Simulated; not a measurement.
# NH3, PBE: a self-consistent calculation at fixed positions

Program: an electronic-structure code (development build), plane waves with its own PAW datasets. The system is an isolated atom, molecule or cluster in a periodic box.

## Input

Lengths are in Å, energies in eV and positions fractional. Keys for the starting density, mixing and convergence are left out.

```yaml
crystal:
  lattice:
    - [11.685455, 0.0, 0.0]
    - [0.0, 10.715973, 0.0]
    - [0.0, 0.0, 10.855297]
  atoms:
    - { symbol: "N", position: [0.49842705, 0.497442275, 0.464428115], spin: 1.0 }
    - { symbol: H, position: [0.430181574, 0.553145904, 0.49551] }
    - { symbol: H, position: [0.519033584, 0.439215204, 0.53605812] }
    - { symbol: H, position: [0.569818426, 0.560784796, 0.46394188] }
kpoints:
  mp_grid: { grid: [1, 1, 1], shift: [0.0, 0.0, 0.0] }
magnetization:
  spin_polarized: true
scf:
  occupations: { method: fermi_dirac }
hamiltonian:
  pseudopotentials: { kind: paw }
  xc: pbe
basis:
  ecutwfc: 420
total_charge: 1
```

## Result

- Free energy: -423.3718 eV per cell, -105.8430 eV per atom (its zero depends on the PAW datasets)
- Energy extrapolated to zero smearing: -423.3718 eV per cell
- Valence electrons: 7
- k-points at the start of the run: 1
- Spin: collinear
- Total spin moment of the cell: about 1.0 μB

Electrons near each atom are the smooth valence density's integral over a sphere (radii in Å: N 1.02, H 0.66). The spheres may overlap, only waves up to 11 Å⁻¹ are summed, and the values aren't ionic charges. The spin moments are the program's own, from other spheres that don't overlap.

| Atom | Electrons | Spin moment, μB |
|---|---|---|
| N 1 | 5.05 | 0.27 |
| H 2 | 0.85 | 0.01 |
| H 3 | 0.90 | 0.00 |
| H 4 | 0.81 | 0.00 |

Long-wave Fourier components of the smooth valence density, as its integral over the cell times exp(-iG·r), in electrons:

| h k l | d, Å | Re | Im |
|---|---|---|---|
| 1 0 0 | 11.685 | -6.70 | 0.04 |
| 0 0 1 | 10.855 | -6.66 | -1.07 |
| 0 1 0 | 10.716 | -6.67 | 0.15 |
| 1 0 1 | 7.953 | 6.40 | 1.00 |
| 1 0 -1 | 7.953 | 6.34 | -1.05 |
| 1 1 0 | 7.898 | 6.40 | -0.14 |
| 1 -1 0 | 7.898 | 6.37 | 0.09 |
| 0 1 1 | 7.626 | 6.45 | 0.89 |
| 0 1 -1 | 7.626 | 6.24 | -1.17 |
| 1 1 1 | 6.386 | -6.22 | -0.84 |
| 1 1 -1 | 6.386 | -5.97 | 1.09 |
| 1 -1 1 | 6.386 | -5.99 | -1.10 |
| 1 -1 -1 | 6.386 | -6.13 | 0.92 |
| 2 0 0 | 5.843 | 5.89 | -0.07 |

This state isn't known to be the ground state.
